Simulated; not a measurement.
# MgLi, a composed functional: a self-consistent calculation at fixed positions

Program: an electronic-structure code (development build), plane waves with its own PAW datasets. The cell is a known structure type with other elements put in, at an estimated volume. It was generated, and needn't be a real material.

## Input

Lengths are in Å, energies in eV and positions fractional. Keys for the starting density, mixing and convergence are left out.

```yaml
crystal:
  lattice:
    - [1.365514, 2.365139, 0.0]
    - [-1.365514, 2.365139, 0.0]
    - [0.0, 0.0, 4.532951]
  atoms:
    - { symbol: Mg, position: [0.0, 0.0, 0.0] }
    - { symbol: Li, position: [0.3333, 0.3334, 0.5] }
kpoints:
  mp_grid: { grid: [7, 7, 4], shift: [0.0, 0.0, 0.0] }
magnetization:
  spin_polarized: false
scf:
  occupations: { method: fermi_dirac }
  lower_state_search: "off"
hamiltonian:
  pseudopotentials: { kind: paw }
  xc: { exchange: r2scan, correlation: pbesol }
basis:
  ecutwfc: 500
```

## Result

- Free energy: -2133.2785 eV per cell, -1066.6393 eV per atom (its zero depends on the PAW datasets)
- Energy extrapolated to zero smearing: -2133.2630 eV per cell
- Valence electrons: 13
- k-points at the start of the run: 48
- Spin: not polarised

Electrons near each atom are the smooth valence density's integral over a sphere (radii in Å: Mg 1.40, Li 1.40). The spheres may overlap, only waves up to 11 Å⁻¹ are summed, and the values aren't ionic charges.

| Atom | Electrons |
|---|---|
| Mg 1 | 9.24 |
| Li 2 | 2.89 |

Long-wave Fourier components of the smooth valence density, as its integral over the cell times exp(-iG·r), in electrons:

| h k l | d, Å | Re | Im |
|---|---|---|---|
| 0 0 1 | 4.533 | 6.03 | 0.00 |
| 0 1 0 | 2.365 | 5.44 | -1.38 |
| 1 0 0 | 2.365 | 5.44 | -1.38 |
| 1 1 0 | 2.365 | 5.44 | 1.38 |
| 0 0 2 | 2.267 | 7.71 | 0.00 |
| 0 1 1 | 2.097 | 6.67 | 1.31 |
| 0 1 -1 | 2.097 | 6.67 | 1.31 |
| 1 0 1 | 2.097 | 6.67 | 1.31 |
| 1 0 -1 | 2.097 | 6.67 | 1.31 |
| 1 1 1 | 2.097 | 6.67 | -1.31 |
| 1 1 -1 | 2.097 | 6.67 | -1.31 |
| 0 1 2 | 1.636 | 4.34 | -1.15 |
| 0 1 -2 | 1.636 | 4.34 | -1.15 |
| 1 0 2 | 1.636 | 4.34 | -1.16 |

This state isn't known to be the ground state.
